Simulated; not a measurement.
# Zr4O8, PBE: a self-consistent calculation at fixed positions

Program: an electronic-structure code (development build), plane waves with its own PAW datasets. The cell matches entry 2108456 of the Crystallography Open Database, at 0.980 times its volume per atom.

## Input

Lengths are in Å, energies in eV and positions fractional. Keys for the starting density, mixing and convergence are left out.

```yaml
crystal:
  lattice:
    - [5.02498348, 0.0, 0.0]
    - [0.0, 5.17467018, 0.0]
    - [-0.74008004, 0.0, 5.08794725]
  atoms:
    - { symbol: Zr, position: [0.2753, 0.0365, 0.2101] }
    - { symbol: Zr, position: [0.7247, 0.5365, 0.2899] }
    - { symbol: Zr, position: [0.7247, 0.9635, 0.7899] }
    - { symbol: Zr, position: [0.2753, 0.4635, 0.7101] }
    - { symbol: O, position: [0.0827, 0.3585, 0.3176] }
    - { symbol: O, position: [0.9173, 0.8585, 0.1824] }
    - { symbol: O, position: [0.9173, 0.6415, 0.6824] }
    - { symbol: O, position: [0.0827, 0.1415, 0.8176] }
    - { symbol: O, position: [0.4436, 0.7595, 0.4903] }
    - { symbol: O, position: [0.5564, 0.2595, 0.0097] }
    - { symbol: O, position: [0.5564, 0.2405, 0.5097] }
    - { symbol: O, position: [0.4436, 0.7405, 0.9903] }
kpoints:
  mp_grid: { grid: [4, 4, 4], shift: [0.0, 0.5, 0.0] }
magnetization:
  spin_polarized: false
scf:
  occupations: { method: fermi_dirac, width: 0.1483 }
hamiltonian:
  pseudopotentials: { kind: paw }
  xc: pbe
basis:
  ecutwfc: 420
```

## Result

- Free energy: -21295.5556 eV per cell, -1774.6296 eV per atom (its zero depends on the PAW datasets)
- Energy extrapolated to zero smearing: -21295.5556 eV per cell
- Valence electrons: 96
- k-points at the start of the run: 20
- Spin: not polarised

Electrons near each atom are the smooth valence density's integral over a sphere (radii in Å: Zr 1.40, O 0.95). The spheres may overlap, only waves up to 11 Å⁻¹ are summed, and the values aren't ionic charges.

| Atom | Electrons |
|---|---|
| Zr 1 | 10.51 |
| Zr 2 | 10.51 |
| Zr 3 | 10.51 |
| Zr 4 | 10.51 |
| O 5 | 5.83 |
| O 6 | 5.83 |
| O 7 | 5.83 |
| O 8 | 5.83 |
| O 9 | 5.83 |
| O 10 | 5.83 |
| O 11 | 5.83 |
| O 12 | 5.83 |

Long-wave Fourier components of the smooth valence density, as its integral over the cell times exp(-iG·r), in electrons:

| h k l | d, Å | Re | Im |
|---|---|---|---|
| 1 0 0 | 4.973 | -6.99 | 0.00 |
| 0 1 1 | 3.628 | 10.9 | 0.00 |
| 0 1 -1 | 3.628 | 10.9 | 0.00 |
| 1 1 0 | 3.586 | -7.04 | 0.00 |
| 1 -1 0 | 3.586 | 7.04 | 0.00 |
| 1 1 -1 | 3.086 | 21.6 | 0.00 |
| 1 -1 -1 | 3.086 | 21.6 | 0.00 |
| 1 1 1 | 2.797 | -11.1 | 0.00 |
| 1 -1 1 | 2.797 | -11.1 | 0.00 |
| 0 2 0 | 2.587 | -2.15 | 0.00 |
| 0 0 2 | 2.544 | -11.6 | 0.00 |
| 2 0 0 | 2.486 | 2.46 | 0.00 |
| 1 0 -2 | 2.410 | -18.5 | 0.00 |
| 0 2 1 | 2.306 | 5.96 | 0.00 |

This state isn't known to be the ground state.
